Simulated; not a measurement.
# MnBr2, r2SCAN: a self-consistent calculation at fixed positions

Program: an electronic-structure code (development build), plane waves with its own PAW datasets. The cell is a known structure type with other elements put in, at an estimated volume. It was generated, and needn't be a real material.

## Input

Lengths are in Å, energies in eV and positions fractional. Keys for the starting density, mixing and convergence are left out.

```yaml
crystal:
  lattice:
    - [3.797511, 0.0, 0.0]
    - [-1.898755, 3.288745, 0.0]
    - [0.0, 0.0, 6.225727]
  atoms:
    - { symbol: Mn, position: [0.0, 0.0, 0.0] }
    - { symbol: Br, position: [0.33333, 0.66667, 0.25] }
    - { symbol: Br, position: [0.66667, 0.33333, 0.75] }
kpoints:
  mp_grid: { grid: [6, 6, 3], shift: [0.0, 0.0, 0.5] }
magnetization:
  spin_polarized: false
scf:
  occupations: { method: fermi_dirac }
  lower_state_search: "off"
hamiltonian:
  pseudopotentials: { kind: paw }
  xc: r2scan
basis:
  ecutwfc: 500
```

## Result

- Free energy: -9489.7925 eV per cell, -3163.2642 eV per atom (its zero depends on the PAW datasets)
- Energy extrapolated to zero smearing: -9489.6839 eV per cell
- Valence electrons: 29
- k-points at the start of the run: 17
- Spin: not polarised

Electrons near each atom are the smooth valence density's integral over a sphere (radii in Å: Mn 1.40, Br 1.40). The spheres may overlap, only waves up to 11 Å⁻¹ are summed, and the values aren't ionic charges.

| Atom | Electrons |
|---|---|
| Mn 1 | 13.96 |
| Br 2 | 6.07 |
| Br 3 | 6.07 |

Long-wave Fourier components of the smooth valence density, as its integral over the cell times exp(-iG·r), in electrons:

| h k l | d, Å | Re | Im |
|---|---|---|---|
| 0 0 1 | 6.226 | 13.5 | 0.00 |
| 0 1 0 | 3.289 | 7.57 | 0.00 |
| 1 0 0 | 3.289 | 7.57 | 0.00 |
| 1 -1 0 | 3.289 | 7.57 | 0.00 |
| 0 0 2 | 3.113 | 4.51 | 0.00 |
| 0 1 1 | 2.908 | 14.7 | 0.00 |
| 0 1 -1 | 2.908 | 5.50 | 0.00 |
| 1 0 1 | 2.908 | 5.50 | 0.00 |
| 1 0 -1 | 2.908 | 14.7 | 0.00 |
| 1 -1 1 | 2.908 | 14.7 | 0.00 |
| 1 -1 -1 | 2.908 | 5.50 | 0.00 |
| 0 1 2 | 2.261 | 9.79 | 0.00 |
| 0 1 -2 | 2.261 | 9.77 | 0.00 |
| 1 0 2 | 2.261 | 9.77 | 0.00 |

This state isn't known to be the ground state.
